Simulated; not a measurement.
# TeIBi, a composed functional: a self-consistent calculation at fixed positions

Program: an electronic-structure code (development build), plane waves with its own PAW datasets. The cell is strained, with displaced atoms. It was generated, and needn't be a real material.

## Input

Lengths are in Å, energies in eV and positions fractional. Keys for the starting density, mixing and convergence are left out.

```yaml
crystal:
  lattice:
    - [4.322961, 0.052657, 0.020988]
    - [-2.115878, 3.698148, -0.015458]
    - [0.033008, -0.009014, 6.724407]
  atoms:
    - { symbol: Te, position: [0.666591, 0.341955, 0.418591] }
    - { symbol: I, position: [0.317026, 0.664502, 0.715758] }
    - { symbol: Bi, position: [0.003339, 0.015031, 0.989915] }
kpoints:
  mp_grid: { grid: [5, 5, 3], shift: [0.0, 0.0, 0.5] }
magnetization:
  spin_polarized: false
scf:
  occupations: { method: fermi_dirac }
  lower_state_search: "off"
hamiltonian:
  pseudopotentials: { kind: paw }
  xc: { exchange: r2scan, correlation: pbe }
basis:
  ecutwfc: 500
```

## Result

- Free energy: -26929.5594 eV per cell, -8976.5198 eV per atom (its zero depends on the PAW datasets)
- Energy extrapolated to zero smearing: -26929.5378 eV per cell
- Valence electrons: 48
- k-points at the start of the run: 38
- Spin: not polarised

Electrons near each atom are the smooth valence density's integral over a sphere (radii in Å: Te 1.40, I 1.40, Bi 1.40). The spheres may overlap, only waves up to 11 Å⁻¹ are summed, and the values aren't ionic charges.

| Atom | Electrons |
|---|---|
| Te 1 | 13.98 |
| I 2 | 15.02 |
| Bi 3 | 12.61 |

Long-wave Fourier components of the smooth valence density, as its integral over the cell times exp(-iG·r), in electrons:

| h k l | d, Å | Re | Im |
|---|---|---|---|
| 0 0 1 | 6.724 | -2.81 | 8.43 |
| 1 0 0 | 3.778 | -0.82 | -1.40 |
| 0 1 0 | 3.724 | -2.56 | -0.01 |
| 1 -1 0 | 3.699 | -2.26 | 0.50 |
| 0 0 2 | 3.362 | 4.01 | 5.44 |
| 1 0 1 | 3.304 | 27.9 | -7.05 |
| 1 0 -1 | 3.284 | -0.06 | -4.42 |
| 0 1 -1 | 3.261 | 27.5 | 6.73 |
| 1 -1 1 | 3.255 | 0.69 | 3.29 |
| 0 1 1 | 3.254 | 1.28 | 2.42 |
| 1 -1 -1 | 3.228 | 26.5 | 9.78 |
| 1 0 2 | 2.521 | -1.57 | 9.45 |
| 1 0 -2 | 2.503 | 16.3 | 11.5 |
| 1 -1 2 | 2.500 | 17.5 | -9.66 |

This state isn't known to be the ground state.
